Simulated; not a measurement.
# KAg2PS4, a composed functional: a self-consistent calculation at fixed positions

Program: an electronic-structure code (development build), plane waves with its own PAW datasets. The cell is strained, with displaced atoms. It was generated, and needn't be a real material.

## Input

Lengths are in Å, energies in eV and positions fractional. Keys for the starting density, mixing and convergence are left out.

```yaml
crystal:
  lattice:
    - [-3.288338, 3.334259, 3.899897]
    - [3.483487, -3.385692, 4.100533]
    - [3.213113, 3.310466, -3.941746]
  atoms:
    - { symbol: K, position: [0.5224, 0.519898, 0.035405] }
    - { symbol: Ag, position: [0.731677, 0.246653, 0.499099] }
    - { symbol: Ag, position: [0.27061, 0.764629, 0.531592] }
    - { symbol: P, position: [0.009071, 0.045943, 0.053196] }
    - { symbol: S, position: [0.290676, 0.282004, 0.353792] }
    - { symbol: S, position: [0.687195, 0.046629, 0.994447] }
    - { symbol: S, position: [0.971007, 0.997576, 0.674697] }
    - { symbol: S, position: [0.031094, 0.684997, 0.981634] }
kpoints:
  mp_grid: { grid: [4, 4, 4], shift: [0.5, 0.5, 0.0] }
magnetization:
  spin_polarized: false
scf:
  occupations: { method: fermi_dirac }
  lower_state_search: "off"
hamiltonian:
  pseudopotentials: { kind: paw }
  xc:
    exchange: { pbe: { weight: 1.0, kappa: 0.835, mu: 0.1623 } }
    correlation: lda
basis:
  ecutwfc: 420
```

## Result

- Free energy: -21132.9968 eV per cell, -2641.6246 eV per atom (its zero depends on the PAW datasets)
- Energy extrapolated to zero smearing: -21132.9967 eV per cell
- Valence electrons: 76
- k-points at the start of the run: 32
- Spin: not polarised

Electrons near each atom are the smooth valence density's integral over a sphere (radii in Å: K 1.40, Ag 1.40, P 1.39, S 1.32). The spheres may overlap, only waves up to 11 Å⁻¹ are summed, and the values aren't ionic charges.

| Atom | Electrons |
|---|---|
| K 1 | 7.84 |
| Ag 2 | 18.01 |
| Ag 3 | 17.95 |
| P 4 | 6.53 |
| S 5 | 6.03 |
| S 6 | 5.80 |
| S 7 | 5.49 |
| S 8 | 5.39 |

Long-wave Fourier components of the smooth valence density, as the integral over the cell of the density times exp(-iG·r), in electrons:

| h k l | d, Å | Re | Im |
|---|---|---|---|
| 0 1 0 | 5.255 | 4.44 | -1.64 |
| 0 1 -1 | 5.139 | 2.88 | 0.35 |
| 1 0 0 | 5.079 | -1.38 | 0.57 |
| 1 0 -1 | 5.013 | 2.49 | 0.58 |
| 1 -1 0 | 4.767 | -18.4 | -0.02 |
| 0 0 1 | 4.662 | -17.7 | 1.61 |
| 1 1 -1 | 3.997 | -21.6 | -1.72 |
| 1 -1 -1 | 3.345 | 27.4 | 5.33 |
| 1 -1 1 | 3.321 | 26.7 | -3.61 |
| 0 2 -1 | 3.129 | 32.7 | -8.84 |
| 1 1 0 | 3.072 | 31.2 | 4.07 |
| 2 0 -1 | 3.000 | 32.1 | -6.25 |
| 1 1 -2 | 2.998 | 31.4 | 14.4 |
| 1 -2 0 | 2.867 | -4.56 | 6.69 |

This state isn't known to be the ground state.
